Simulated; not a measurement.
# Se4Cu4Hg4Br4, r2SCAN: a self-consistent calculation at fixed positions

Program: an electronic-structure code (development build), plane waves with its own PAW datasets. The cell is a known structure type with other elements put in, then strained and with its atoms displaced. It was generated, and needn't be a real material.

## Input

Lengths are in Å, energies in eV and positions fractional. Keys for the starting density, mixing and convergence are left out.

```yaml
crystal:
  lattice:
    - [7.112645, 0.070843, -0.059073]
    - [0.082305, 8.40669, -0.047466]
    - [-0.057514, -0.039778, 6.876916]
  atoms:
    - { symbol: Se, position: [0.11085, 0.152232, 0.302097] }
    - { symbol: Se, position: [0.890423, 0.839963, 0.798664] }
    - { symbol: Se, position: [0.384873, 0.660344, 0.802441] }
    - { symbol: Se, position: [0.611742, 0.344181, 0.301088] }
    - { symbol: Cu, position: [0.40656, 0.13516, 0.392872] }
    - { symbol: Cu, position: [0.583249, 0.866145, 0.880276] }
    - { symbol: Cu, position: [0.081922, 0.628455, 0.877109] }
    - { symbol: Cu, position: [0.913619, 0.372807, 0.389775] }
    - { symbol: Hg, position: [0.031296, 0.039159, 0.006419] }
    - { symbol: Hg, position: [0.977601, 0.956787, 0.500398] }
    - { symbol: Hg, position: [0.470296, 0.543092, 0.504486] }
    - { symbol: Hg, position: [0.517551, 0.458995, 0.004116] }
    - { symbol: Br, position: [0.400581, 0.128422, 0.774466] }
    - { symbol: Br, position: [0.598388, 0.872618, 0.272418] }
    - { symbol: Br, position: [0.090615, 0.631767, 0.276325] }
    - { symbol: Br, position: [0.90339, 0.376914, 0.777949] }
kpoints:
  mp_grid: { grid: [3, 2, 3], shift: [0.5, 0.0, 0.0] }
magnetization:
  spin_polarized: false
scf:
  occupations: { method: gaussian, width: 0.0104 }
  lower_state_search: "off"
hamiltonian:
  pseudopotentials: { kind: paw }
  xc: r2scan
basis:
  ecutwfc: 500
```

## Result

- Free energy: -114924.1447 eV per cell, -7182.7590 eV per atom (its zero depends on the PAW datasets)
- Energy extrapolated to zero smearing: -114924.1447 eV per cell
- Valence electrons: 248
- k-points at the start of the run: 10
- Spin: not polarised

Electrons near each atom are the smooth valence density's integral over a sphere (radii in Å: Se 1.40, Cu 1.40, Hg 1.40, Br 1.40). The spheres may overlap, only waves up to 11 Å⁻¹ are summed, and the values aren't ionic charges.

| Atom | Electrons |
|---|---|
| Se 1 | 15.54 |
| Se 2 | 15.42 |
| Se 3 | 15.48 |
| Se 4 | 15.43 |
| Cu 5 | 18.59 |
| Cu 6 | 18.55 |
| Cu 7 | 18.62 |
| Cu 8 | 18.53 |
| Hg 9 | 18.73 |
| Hg 10 | 18.70 |
| Hg 11 | 18.70 |
| Hg 12 | 18.70 |
| Br 13 | 6.12 |
| Br 14 | 6.09 |
| Br 15 | 6.08 |
| Br 16 | 6.11 |

Long-wave Fourier components of the smooth valence density, as its integral over the cell times exp(-iG·r), in electrons:

| h k l | d, Å | Re | Im |
|---|---|---|---|
| 0 1 0 | 8.405 | -0.79 | 1.57 |
| 1 0 0 | 7.111 | 1.01 | -3.06 |
| 0 0 1 | 6.876 | -1.94 | 1.51 |
| 1 1 0 | 5.482 | 34.8 | -0.55 |
| 1 -1 0 | 5.377 | 36.5 | -2.14 |
| 0 1 -1 | 5.351 | 62.7 | 33.7 |
| 0 1 1 | 5.293 | -62.8 | 31.8 |
| 1 0 -1 | 4.984 | -1.31 | 0.55 |
| 1 0 1 | 4.903 | -0.47 | -0.60 |
| 1 1 -1 | 4.329 | 26.5 | 14.2 |
| 1 -1 -1 | 4.247 | 26.1 | 16.2 |
| 1 1 1 | 4.245 | -25.4 | 9.54 |
| 1 -1 1 | 4.225 | -25.5 | 10.1 |
| 0 2 0 | 4.202 | 27.4 | 0.21 |

This state isn't known to be the ground state.
